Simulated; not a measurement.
# Ca2O8P2Ni2, a composed functional: a self-consistent calculation at fixed positions

Program: an electronic-structure code (development build), plane waves with its own PAW datasets. The cell is a known structure type with other elements put in, at an estimated volume. It was generated, and needn't be a real material.

## Input

Lengths are in Å, energies in eV and positions fractional. Keys for the starting density, mixing and convergence are left out.

```yaml
crystal:
  lattice:
    - [2.82108161, 4.27911383, 0.0]
    - [2.82108161, -4.27911383, 0.0]
    - [0.0, 0.0, -6.44889322]
  atoms:
    - { symbol: Ca, position: [0.675, 0.325, 0.75] }
    - { symbol: Ca, position: [0.325, 0.675, 0.25] }
    - { symbol: O, position: [0.246, 0.754, 0.956] }
    - { symbol: O, position: [0.754, 0.246, 0.456] }
    - { symbol: O, position: [0.754, 0.246, 0.044] }
    - { symbol: O, position: [0.246, 0.754, 0.544] }
    - { symbol: P, position: [0.3504, 0.6496, 0.75] }
    - { symbol: P, position: [0.6496, 0.3504, 0.25] }
    - { symbol: O, position: [0.693, 0.761, 0.75] }
    - { symbol: O, position: [0.307, 0.239, 0.25] }
    - { symbol: O, position: [0.761, 0.693, 0.25] }
    - { symbol: O, position: [0.239, 0.307, 0.75] }
    - { symbol: Ni, position: [0.0, 0.0, 0.0] }
    - { symbol: Ni, position: [0.0, 0.0, 0.5] }
kpoints:
  mp_grid: { grid: [4, 4, 3], shift: [0.0, 0.0, 0.5] }
magnetization:
  spin_polarized: false
scf:
  occupations: { method: fermi_dirac }
  lower_state_search: "off"
hamiltonian:
  pseudopotentials: { kind: paw }
  xc: { exchange: r2scan, correlation: pbesol }
basis:
  ecutwfc: 500
```

## Result

- Free energy: -21438.9655 eV per cell, -1531.3547 eV per atom (its zero depends on the PAW datasets)
- Energy extrapolated to zero smearing: -21438.7890 eV per cell
- Valence electrons: 114
- k-points at the start of the run: 14
- Spin: not polarised

Electrons near each atom are the smooth valence density's integral over a sphere (radii in Å: Ca 1.40, O 0.95, P 1.39, Ni 1.38). The spheres may overlap, only waves up to 11 Å⁻¹ are summed, and the values aren't ionic charges.

| Atom | Electrons |
|---|---|
| Ca 1 | 9.05 |
| Ca 2 | 9.05 |
| O 3 | 5.93 |
| O 4 | 5.93 |
| O 5 | 5.93 |
| O 6 | 5.93 |
| P 7 | 8.44 |
| P 8 | 8.44 |
| O 9 | 5.87 |
| O 10 | 5.87 |
| O 11 | 5.87 |
| O 12 | 5.87 |
| Ni 13 | 17.38 |
| Ni 14 | 17.38 |

Long-wave Fourier components of the smooth valence density, as its integral over the cell times exp(-iG·r), in electrons:

| h k l | d, Å | Re | Im |
|---|---|---|---|
| 0 1 0 | 4.711 | 18.9 | 0.00 |
| 1 0 0 | 4.711 | 18.9 | 0.00 |
| 1 -1 0 | 4.279 | 19.1 | 0.00 |
| 0 1 1 | 3.804 | 2.10 | 0.00 |
| 0 1 -1 | 3.804 | -2.10 | 0.00 |
| 1 0 1 | 3.804 | -2.10 | 0.00 |
| 1 0 -1 | 3.804 | 2.10 | 0.00 |
| 1 -1 1 | 3.566 | -1.46 | 0.00 |
| 1 -1 -1 | 3.566 | 1.46 | 0.00 |
| 0 0 2 | 3.224 | 10.2 | 0.00 |
| 1 1 0 | 2.821 | 40.7 | 0.00 |
| 0 1 2 | 2.661 | 34.5 | 0.00 |
| 0 1 -2 | 2.661 | 34.5 | 0.00 |
| 1 0 2 | 2.661 | 34.5 | 0.00 |

This state isn't known to be the ground state.
